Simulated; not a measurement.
# Sr2S2O6, r2SCAN: a self-consistent calculation at fixed positions

Program: an electronic-structure code (development build), plane waves with its own PAW datasets. The cell is a known structure type with other elements put in, at an estimated volume. It was generated, and needn't be a real material.

## Input

Lengths are in Å, energies in eV and positions fractional. Keys for the starting density, mixing and convergence are left out.

```yaml
crystal:
  lattice:
    - [6.406347, 0.0, 0.0]
    - [0.0, 5.338363, 0.0]
    - [-1.300381, 0.0, 4.144693]
  atoms:
    - { symbol: Sr, position: [0.7016, 0.25, 0.3473] }
    - { symbol: Sr, position: [0.2984, 0.75, 0.6527] }
    - { symbol: S, position: [0.1566, 0.25, 0.0639] }
    - { symbol: S, position: [0.8434, 0.75, 0.9361] }
    - { symbol: O, position: [0.1081, 0.25, 0.6735] }
    - { symbol: O, position: [0.8919, 0.75, 0.3265] }
    - { symbol: O, position: [0.3287, 0.4855, 0.1743] }
    - { symbol: O, position: [0.6713, 0.9855, 0.8257] }
    - { symbol: O, position: [0.6713, 0.5145, 0.8257] }
    - { symbol: O, position: [0.3287, 0.0145, 0.1743] }
kpoints:
  mp_grid: { grid: [3, 4, 4], shift: [0.5, 0.0, 0.5] }
magnetization:
  spin_polarized: false
scf:
  occupations: { method: fermi_dirac, width: 0.0248 }
  lower_state_search: "off"
hamiltonian:
  pseudopotentials: { kind: paw }
  xc: r2scan
basis:
  ecutwfc: 500
```

## Result

- Free energy: -12340.1102 eV per cell, -1234.0110 eV per atom (its zero depends on the PAW datasets)
- Energy extrapolated to zero smearing: -12340.1102 eV per cell
- Valence electrons: 68
- k-points at the start of the run: 18
- Spin: not polarised

Electrons near each atom are the smooth valence density's integral over a sphere (radii in Å: Sr 1.40, S 1.32, O 0.95). The spheres may overlap, only waves up to 11 Å⁻¹ are summed, and the values aren't ionic charges.

| Atom | Electrons |
|---|---|
| Sr 1 | 8.03 |
| Sr 2 | 8.03 |
| S 3 | 6.91 |
| S 4 | 6.91 |
| O 5 | 5.77 |
| O 6 | 5.77 |
| O 7 | 5.79 |
| O 8 | 5.79 |
| O 9 | 5.79 |
| O 10 | 5.79 |

Long-wave Fourier components of the smooth valence density, as its integral over the cell times exp(-iG·r), in electrons:

| h k l | d, Å | Re | Im |
|---|---|---|---|
| 1 0 0 | 6.113 | -1.46 | 0.00 |
| 0 0 1 | 4.145 | 3.98 | 0.00 |
| 1 0 -1 | 4.037 | 0.49 | 0.00 |
| 1 1 0 | 4.021 | -1.97 | 0.00 |
| 1 -1 0 | 4.021 | 1.97 | 0.00 |
| 0 1 1 | 3.274 | -3.71 | 0.00 |
| 0 1 -1 | 3.274 | 3.71 | 0.00 |
| 1 1 -1 | 3.220 | -15.8 | 0.00 |
| 1 -1 -1 | 3.220 | 15.8 | 0.00 |
| 2 0 0 | 3.056 | -17.5 | 0.00 |
| 1 0 1 | 3.034 | -6.49 | 0.00 |
| 2 0 -1 | 2.911 | -17.3 | 0.00 |
| 0 2 0 | 2.669 | -3.70 | 0.00 |
| 2 1 0 | 2.652 | -14.7 | 0.00 |

This state isn't known to be the ground state.
